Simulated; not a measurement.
# Sr8Cu4O8Cl8Br, a composed functional +U: a self-consistent calculation at fixed positions

Program: an electronic-structure code (development build), plane waves with its own PAW datasets. The cell is a crystal's, with a point defect. It was generated, and needn't be a real material. It carries a charge of +1 e.

## Input

Lengths are in Å, energies in eV and positions fractional. Keys for the starting density, mixing and convergence are left out.

```yaml
crystal:
  lattice:
    - [-0.057505, 8.759548, -0.097707]
    - [8.133005, -0.057505, 0.029268]
    - [2.018879, -2.108289, -7.858037]
  atoms:
    - { symbol: Sr, position: [0.295348, 0.186113, 0.210388] }
    - { symbol: Sr, position: [0.307071, 0.694231, 0.22423] }
    - { symbol: Sr, position: [0.800036, 0.181294, 0.216508] }
    - { symbol: Sr, position: [0.812748, 0.696557, 0.218554] }
    - { symbol: Sr, position: [0.203248, 0.306339, 0.779601] }
    - { symbol: Sr, position: [0.195049, 0.798833, 0.776161] }
    - { symbol: Sr, position: [0.693709, 0.299955, 0.782912] }
    - { symbol: Sr, position: [0.707222, 0.808173, 0.798369] }
    - { symbol: Cu, position: [0.002568, 0.001299, 0.003985] }
    - { symbol: Cu, position: [0.005357, 0.497625, 0.002379] }
    - { symbol: Cu, position: [0.506768, 0.999221, 0.001128] }
    - { symbol: Cu, position: [0.500483, 0.494279, 0.001126] }
    - { symbol: O, position: [0.257758, 0.994218, 0.997088] }
    - { symbol: O, position: [0.252508, 0.497011, 0.99091] }
    - { symbol: O, position: [0.753514, 0.993998, 0.008919] }
    - { symbol: O, position: [0.736756, 0.508533, 0.990473] }
    - { symbol: O, position: [0.999521, 0.254918, 0.003079] }
    - { symbol: O, position: [0.002282, 0.764443, 0.99856] }
    - { symbol: O, position: [0.490975, 0.251135, 0.004435] }
    - { symbol: O, position: [0.499274, 0.759092, 0.009014] }
    - { symbol: Cl, position: [0.907103, 0.082565, 0.633521] }
    - { symbol: Cl, position: [0.903106, 0.589457, 0.64015] }
    - { symbol: Cl, position: [0.4116, 0.104058, 0.625364] }
    - { symbol: Cl, position: [0.405022, 0.599098, 0.625442] }
    - { symbol: Cl, position: [0.582178, 0.398678, 0.365145] }
    - { symbol: Cl, position: [0.599309, 0.905992, 0.362385] }
    - { symbol: Cl, position: [0.08198, 0.395992, 0.362198] }
    - { symbol: Cl, position: [0.090681, 0.896681, 0.361227] }
    - { symbol: Br, position: [0.832442, 0.364806, 0.490581] }
kpoints:
  mp_grid: { grid: [2, 3, 3], shift: [0.5, 0.5, 0.5] }
magnetization:
  spin_polarized: false
scf:
  occupations: { method: fermi_dirac }
  lower_state_search: "off"
hamiltonian:
  pseudopotentials: { kind: paw }
  xc: { exchange: r2scan, correlation: pbe }
  hubbard:
    projectors: all-electron-ortho-atomic
    sites: [{ species: Cu, l: d, u_eff: 1.34 }]
total_charge: 1
basis:
  ecutwfc: 500
```

## Result

- Free energy: -71011.9355 eV per cell, -2448.6874 eV per atom (its zero depends on the PAW datasets)
- Energy extrapolated to zero smearing: -71011.7775 eV per cell
- Valence electrons: 266
- k-points at the start of the run: 9
- Spin: not polarised

Electrons near each atom are the smooth valence density's integral over a sphere (radii in Å: Sr 1.40, Cu 1.40, O 0.95, Cl 1.28, Br 1.40). The spheres may overlap, only waves up to 11 Å⁻¹ are summed, and the values aren't ionic charges.

| Atom | Electrons |
|---|---|
| Sr 1 | 7.95 |
| Sr 2 | 7.93 |
| Sr 3 | 7.98 |
| Sr 4 | 7.97 |
| Sr 5 | 7.94 |
| Sr 6 | 7.93 |
| Sr 7 | 7.96 |
| Sr 8 | 7.98 |
| Cu 9 | 18.49 |
| Cu 10 | 18.34 |
| Cu 11 | 18.52 |
| Cu 12 | 18.45 |
| O 13 | 5.59 |
| O 14 | 5.60 |
| O 15 | 5.64 |
| O 16 | 5.59 |
| O 17 | 5.63 |
| O 18 | 5.63 |
| O 19 | 5.63 |
| O 20 | 5.61 |
| Cl 21 | 6.33 |
| Cl 22 | 6.32 |
| Cl 23 | 6.25 |
| Cl 24 | 6.25 |
| Cl 25 | 6.33 |
| Cl 26 | 6.25 |
| Cl 27 | 6.27 |
| Cl 28 | 6.26 |
| Br 29 | 6.50 |

Eigenvalues of the Hubbard occupation matrices (for one spin):

- Cu 9 3d: 0.76 0.98 1.00 1.00 1.00
- Cu 10 3d: 0.79 0.97 1.00 1.00 1.00
- Cu 11 3d: 0.74 0.98 1.00 1.00 1.00
- Cu 12 3d: 0.76 0.97 1.00 1.00 1.00

Long-wave Fourier components of the smooth valence density, as the integral over the cell of the density times exp(-iG·r), in electrons:

| h k l | d, Å | Re | Im |
|---|---|---|---|
| 1 0 0 | 8.489 | 3.06 | 5.17 |
| 0 1 0 | 7.888 | -1.82 | -4.51 |
| 0 0 1 | 7.888 | 93.8 | -2.16 |
| 1 0 -1 | 6.654 | -3.63 | -3.81 |
| 0 1 1 | 6.412 | 5.04 | 1.64 |
| 1 1 0 | 5.919 | 1.54 | -0.76 |
| 1 -1 0 | 5.647 | -3.45 | -0.24 |
| 1 -1 -1 | 5.569 | 5.41 | 1.75 |
| 1 0 1 | 5.177 | -2.28 | -4.31 |
| 0 1 -1 | 5.003 | 4.09 | 5.67 |
| 1 1 1 | 4.759 | -4.56 | 5.16 |
| 1 1 -1 | 4.711 | -1.72 | 5.35 |
| 2 0 0 | 4.245 | 39.1 | 2.86 |
| 2 0 -1 | 4.194 | 44.7 | -3.91 |

This state isn't known to be the ground state.
